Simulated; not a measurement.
# Fe4Na4O8, PBE +U: a self-consistent calculation at fixed positions

Program: an electronic-structure code (development build), plane waves with its own PAW datasets. The cell matches entry 1008927 of the Crystallography Open Database, at 1.039 times its volume per atom.

## Input

Lengths are in Å, energies in eV and positions fractional. Keys for the starting density, mixing and convergence are left out.

```yaml
crystal:
  lattice:
    - [5.74491221, 0.0, 0.0]
    - [0.0, 7.22773158, 0.0]
    - [0.0, 0.0, 5.44612005]
  atoms:
    - { symbol: Fe, position: [0.062, 0.13, 0.0] }
    - { symbol: Fe, position: [0.938, 0.87, 0.5] }
    - { symbol: Fe, position: [0.438, 0.63, 0.5] }
    - { symbol: Fe, position: [0.562, 0.37, 0.0] }
    - { symbol: Na, position: [0.416, 0.151, 0.489] }
    - { symbol: Na, position: [0.584, 0.849, 0.989] }
    - { symbol: Na, position: [0.084, 0.651, 0.989] }
    - { symbol: Na, position: [0.916, 0.349, 0.489] }
    - { symbol: O, position: [0.043, 0.084, 0.339] }
    - { symbol: O, position: [0.957, 0.916, 0.839] }
    - { symbol: O, position: [0.457, 0.584, 0.839] }
    - { symbol: O, position: [0.543, 0.416, 0.339] }
    - { symbol: O, position: [0.38, 0.153, 0.927] }
    - { symbol: O, position: [0.62, 0.847, 0.427] }
    - { symbol: O, position: [0.12, 0.653, 0.427] }
    - { symbol: O, position: [0.88, 0.347, 0.927] }
kpoints:
  mp_grid: { grid: [3, 3, 4], shift: [0.0, 0.0, 0.5] }
magnetization:
  spin_polarized: true
scf:
  occupations: { method: gaussian, width: 0.0423 }
hamiltonian:
  pseudopotentials: { kind: paw }
  xc: pbe
  hubbard:
    projectors: all-electron-ortho-atomic
    sites: [{ species: Fe, l: d, u_eff: 4.85 }]
basis:
  ecutwfc: 420
```

## Result

- Free energy: -28402.5097 eV per cell, -1775.1569 eV per atom (its zero depends on the PAW datasets)
- Energy extrapolated to zero smearing: -28402.5097 eV per cell
- Valence electrons: 148
- k-points at the start of the run: 18 (the crystal's symmetry wasn't imposed)
- Spin: collinear
- Total spin moment of the cell: about 0.0 μB

Electrons near each atom are the smooth valence density's integral over a sphere (radii in Å: Fe 1.40, Na 1.40, O 0.95). The spheres may overlap, only waves up to 11 Å⁻¹ are summed, and the values aren't ionic charges. The spin moments are the program's own, from other spheres that don't overlap.

| Atom | Electrons | Spin moment, μB |
|---|---|---|
| Fe 1 | 16.12 | -3.65 |
| Fe 2 | 16.12 | 3.65 |
| Fe 3 | 16.12 | -3.65 |
| Fe 4 | 16.12 | 3.65 |
| Na 5 | 8.40 | 0.00 |
| Na 6 | 8.40 | 0.00 |
| Na 7 | 8.40 | 0.00 |
| Na 8 | 8.40 | 0.00 |
| O 9 | 5.73 | 0.00 |
| O 10 | 5.73 | 0.00 |
| O 11 | 5.73 | 0.00 |
| O 12 | 5.73 | 0.00 |
| O 13 | 5.69 | -0.01 |
| O 14 | 5.69 | 0.01 |
| O 15 | 5.69 | -0.01 |
| O 16 | 5.69 | 0.01 |

Long-wave Fourier components of the smooth valence density, as its integral over the cell times exp(-iG·r), in electrons:

| h k l | d, Å | Re | Im |
|---|---|---|---|
| 1 1 0 | 4.497 | 27.2 | 0.00 |
| 1 -1 0 | 4.497 | 27.2 | 0.00 |
| 0 1 1 | 4.350 | -3.10 | -23.8 |
| 0 1 -1 | 4.350 | 3.10 | -23.8 |
| 0 2 0 | 3.614 | -9.15 | 0.00 |
| 1 1 1 | 3.468 | -1.04 | -8.69 |
| 1 1 -1 | 3.468 | 1.04 | -8.69 |
| 1 -1 1 | 3.468 | -1.04 | -8.69 |
| 1 -1 -1 | 3.468 | 1.04 | -8.69 |
| 1 2 0 | 3.059 | -46.2 | 0.00 |
| 1 -2 0 | 3.059 | 46.2 | 0.00 |
| 2 0 0 | 2.873 | 60.2 | 0.00 |
| 0 0 2 | 2.723 | 70.3 | 32.5 |
| 2 1 0 | 2.669 | 6.11 | 0.00 |

This state isn't known to be the ground state.
